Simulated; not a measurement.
# S8Nb4Sn4, a composed functional: a self-consistent calculation at fixed positions

Program: an electronic-structure code (development build), plane waves with its own PAW datasets. The cell is a slab in vacuum. It was generated, and needn't be a real material.

## Input

Lengths are in Å, energies in eV and positions fractional. Keys for the starting density, mixing and convergence are left out.

```yaml
crystal:
  lattice:
    - [5.743598, 0.0, 0.0]
    - [-0.191937, 17.357312, 0.0]
    - [0.0, 0.0, 11.101554]
  atoms:
    - { symbol: S, position: [0.792414, 0.15505, 0.054145] }
    - { symbol: S, position: [0.20847, 0.167042, 0.194328] }
    - { symbol: S, position: [0.75981, 0.662832, 0.07072] }
    - { symbol: S, position: [0.220098, 0.674497, 0.21787] }
    - { symbol: S, position: [0.83368, 0.337214, 0.084021] }
    - { symbol: S, position: [0.214313, 0.342316, 0.206613] }
    - { symbol: S, position: [0.75997, 0.843974, 0.06319] }
    - { symbol: S, position: [0.228768, 0.83657, 0.223486] }
    - { symbol: Nb, position: [0.384881, 0.248301, 0.074205] }
    - { symbol: Nb, position: [0.908561, 0.264462, 0.244611] }
    - { symbol: Nb, position: [0.061526, 0.741485, 0.07058] }
    - { symbol: Nb, position: [0.550012, 0.742613, 0.219524] }
    - { symbol: Sn, position: [0.753033, 0.006849, 0.086989] }
    - { symbol: Sn, position: [0.27261, 0.00192, 0.202198] }
    - { symbol: Sn, position: [0.726753, 0.498882, 0.064358] }
    - { symbol: Sn, position: [0.256178, 0.494834, 0.205104] }
kpoints:
  mp_grid: { grid: [3, 1, 1], shift: [0.0, 0.0, 0.0] }
magnetization:
  spin_polarized: false
scf:
  occupations: { method: fermi_dirac }
  lower_state_search: "off"
hamiltonian:
  pseudopotentials: { kind: paw }
  xc: { exchange: pbe, correlation: lda }
basis:
  ecutwfc: 420
```

## Result

- Free energy: -50066.2128 eV per cell, -3129.1383 eV per atom (its zero depends on the PAW datasets)
- Energy extrapolated to zero smearing: -50065.9637 eV per cell
- Valence electrons: 156
- k-points at the start of the run: 2
- Spin: not polarised

Electrons near each atom are the smooth valence density's integral over a sphere (radii in Å: S 1.32, Nb 1.40, Sn 1.40). The spheres may overlap, only waves up to 11 Å⁻¹ are summed, and the values aren't ionic charges.

| Atom | Electrons |
|---|---|
| S 1 | 5.21 |
| S 2 | 5.56 |
| S 3 | 5.57 |
| S 4 | 5.71 |
| S 5 | 5.44 |
| S 6 | 5.61 |
| S 7 | 5.28 |
| S 8 | 5.34 |
| Nb 9 | 11.32 |
| Nb 10 | 11.54 |
| Nb 11 | 11.62 |
| Nb 12 | 11.37 |
| Sn 13 | 12.09 |
| Sn 14 | 12.05 |
| Sn 15 | 12.04 |
| Sn 16 | 12.07 |

Long-wave Fourier components of the smooth valence density, as its integral over the cell times exp(-iG·r), in electrons:

| h k l | d, Å | Re | Im |
|---|---|---|---|
| 0 1 0 | 17.357 | -1.73 | -0.94 |
| 0 0 1 | 11.102 | 82.2 | -104 |
| 0 1 1 | 9.352 | -1.27 | 0.90 |
| 0 1 -1 | 9.352 | 0.42 | -0.55 |
| 0 2 0 | 8.679 | -15.0 | -0.13 |
| 0 2 1 | 6.837 | -2.22 | 7.66 |
| 0 2 -1 | 6.837 | -5.81 | -13.0 |
| 0 3 0 | 5.786 | 5.40 | -4.77 |
| 1 0 0 | 5.743 | 5.30 | -2.33 |
| 0 0 2 | 5.551 | -17.6 | -76.1 |
| 1 -1 0 | 5.471 | 0.00 | 4.55 |
| 1 1 0 | 5.435 | -1.64 | -4.04 |
| 0 1 2 | 5.287 | 0.22 | -0.85 |
| 0 1 -2 | 5.287 | -0.39 | 1.64 |

This state isn't known to be the ground state.
